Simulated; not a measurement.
# Sn2Na2H2, PBE with spin-orbit coupling: a self-consistent calculation at fixed positions

Program: an electronic-structure code (development build), plane waves with its own PAW datasets. The cell is a known structure type with other elements put in, then strained and with its atoms displaced. It was generated, and needn't be a real material.

## Input

Lengths are in Å, energies in eV and positions fractional. Keys for the starting density, mixing and convergence are left out.

```yaml
crystal:
  lattice:
    - [1.642068, 2.879022, 0.017881]
    - [-1.649228, 2.883156, -0.03041]
    - [0.157925, -0.023656, 10.927099]
  atoms:
    - { symbol: Sn, position: [0.975802, 0.016677, 0.974663] }
    - { symbol: Sn, position: [0.088896, 0.993188, 0.510883] }
    - { symbol: Na, position: [0.325044, 0.439582, 0.229869] }
    - { symbol: Na, position: [0.6872, 0.666123, 0.741132] }
    - { symbol: H, position: [0.643635, 0.718544, 0.104397] }
    - { symbol: H, position: [0.363478, 0.334716, 0.611064] }
kpoints:
  mp_grid: { grid: [6, 6, 2], shift: [0.5, 0.0, 0.0] }
magnetization:
  noncollinear: true
  spin_orbit: true
scf:
  occupations: { method: fermi_dirac }
hamiltonian:
  pseudopotentials: { kind: paw_fr }
  xc: pbe
basis:
  ecutwfc: 420
```

## Result

- Free energy: -15055.8553 eV per cell, -2509.3092 eV per atom (its zero depends on the PAW datasets)
- Energy extrapolated to zero smearing: -15055.8243 eV per cell
- Valence electrons: 48
- k-points at the start of the run: 36
- Spin: spinor wavefunctions, with every site's spin moment under 0.01 μB

Electrons near each atom are the smooth valence density's integral over a sphere (radii in Å: Sn 1.40, Na 1.40, H 0.66). The spheres may overlap, only waves up to 11 Å⁻¹ are summed, and the values aren't ionic charges.

| Atom | Electrons |
|---|---|
| Sn 1 | 12.20 |
| Sn 2 | 12.24 |
| Na 3 | 8.32 |
| Na 4 | 8.41 |
| H 5 | 0.59 |
| H 6 | 0.61 |

Long-wave Fourier components of the smooth valence density, as its integral over the cell times exp(-iG·r), in electrons:

| h k l | d, Å | Re | Im |
|---|---|---|---|
| 0 0 1 | 10.924 | 0.51 | 3.11 |
| 0 0 2 | 5.462 | 7.27 | -2.57 |
| 0 0 3 | 3.641 | -2.25 | 5.75 |
| 1 1 0 | 2.881 | 10.7 | -2.10 |
| 0 1 0 | 2.860 | 5.77 | 2.84 |
| 1 0 0 | 2.854 | 7.98 | -2.71 |
| 1 1 -1 | 2.789 | -10.0 | 7.05 |
| 0 1 -1 | 2.786 | 6.51 | -5.10 |
| 1 1 1 | 2.783 | 12.0 | 1.67 |
| 1 0 1 | 2.777 | -10.2 | 6.89 |
| 0 1 1 | 2.748 | -7.58 | 3.45 |
| 1 0 -1 | 2.746 | 11.6 | 2.76 |
| 0 0 4 | 2.731 | 23.6 | 6.51 |
| 0 1 -2 | 2.563 | 21.8 | -6.85 |

This state isn't known to be the ground state.
